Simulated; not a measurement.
# In2Sb4S8Br2, LDA: a self-consistent calculation at fixed positions

Program: an electronic-structure code (development build), plane waves with its own PAW datasets. The cell is a known structure type with other elements put in, at an estimated volume, with no exact symmetry. It was generated, and needn't be a real material.

## Input

Lengths are in Å, energies in eV and positions fractional. Keys for the starting density, mixing and convergence are left out.

```yaml
crystal:
  lattice:
    - [0.02083949, 3.87169549, 0.02968549]
    - [10.08719457, -1.8814801, -0.0617598]
    - [-4.35870013, 1.83388095, -10.21939293]
  atoms:
    - { symbol: In, position: [0.340967, 0.102209, 0.433429] }
    - { symbol: In, position: [0.674988, 0.898061, 0.566727] }
    - { symbol: Sb, position: [0.038694, 0.310481, 0.213687] }
    - { symbol: Sb, position: [0.977907, 0.698669, 0.7835] }
    - { symbol: Sb, position: [0.700138, 0.324775, 0.907166] }
    - { symbol: Sb, position: [0.28587, 0.683016, 0.088956] }
    - { symbol: S, position: [0.207739, 0.08371, 0.653801] }
    - { symbol: S, position: [0.784359, 0.921819, 0.344003] }
    - { symbol: S, position: [0.299086, 0.503884, 0.874975] }
    - { symbol: S, position: [0.679051, 0.486034, 0.127321] }
    - { symbol: S, position: [0.104896, 0.173475, 0.975292] }
    - { symbol: S, position: [0.912807, 0.820766, 0.019072] }
    - { symbol: S, position: [0.456259, 0.132382, 0.210793] }
    - { symbol: S, position: [0.528587, 0.862532, 0.781426] }
    - { symbol: Br, position: [0.909567, 0.330195, 0.526592] }
    - { symbol: Br, position: [0.114403, 0.669294, 0.466551] }
kpoints:
  mp_grid: { grid: [5, 2, 2], shift: [0.0, 0.0, 0.5] }
magnetization:
  spin_polarized: false
scf:
  occupations: { method: fermi_dirac }
  lower_state_search: "off"
hamiltonian:
  pseudopotentials: { kind: paw }
  xc: lda
basis:
  ecutwfc: 420
```

## Result

- Free energy: -48608.1804 eV per cell, -3038.0113 eV per atom (its zero depends on the PAW datasets)
- Energy extrapolated to zero smearing: -48608.1800 eV per cell
- Valence electrons: 148
- k-points at the start of the run: 10
- Spin: not polarised

Electrons near each atom are the smooth valence density's integral over a sphere (radii in Å: In 1.40, Sb 1.40, S 1.32, Br 1.40). The spheres may overlap, only waves up to 11 Å⁻¹ are summed, and the values aren't ionic charges.

| Atom | Electrons |
|---|---|
| In 1 | 11.45 |
| In 2 | 11.43 |
| Sb 3 | 12.95 |
| Sb 4 | 13.02 |
| Sb 5 | 13.02 |
| Sb 6 | 13.01 |
| S 7 | 5.26 |
| S 8 | 5.27 |
| S 9 | 5.34 |
| S 10 | 5.32 |
| S 11 | 5.22 |
| S 12 | 5.28 |
| S 13 | 5.20 |
| S 14 | 5.28 |
| Br 15 | 6.02 |
| Br 16 | 6.01 |

Long-wave Fourier components of the smooth valence density, as its integral over the cell times exp(-iG·r), in electrons:

| h k l | d, Å | Re | Im |
|---|---|---|---|
| 0 0 1 | 10.254 | 9.80 | 0.21 |
| 0 1 0 | 9.305 | 2.43 | 0.17 |
| 0 1 -1 | 8.797 | -11.9 | -0.22 |
| 0 1 1 | 5.852 | -43.9 | 0.39 |
| 0 1 -2 | 5.479 | -5.39 | 0.46 |
| 0 0 2 | 5.127 | 8.96 | 0.13 |
| 0 2 -1 | 5.036 | -13.2 | 1.96 |
| 0 2 0 | 4.653 | -24.7 | 1.79 |
| 0 2 -2 | 4.399 | 3.55 | -1.48 |
| 0 1 2 | 3.896 | 15.3 | -0.45 |
| 1 0 0 | 3.794 | 10.4 | -2.13 |
| 1 -1 1 | 3.767 | 8.06 | -1.39 |
| 0 2 1 | 3.727 | -20.4 | -0.02 |
| 0 1 -3 | 3.708 | -18.6 | 2.12 |

This state isn't known to be the ground state.
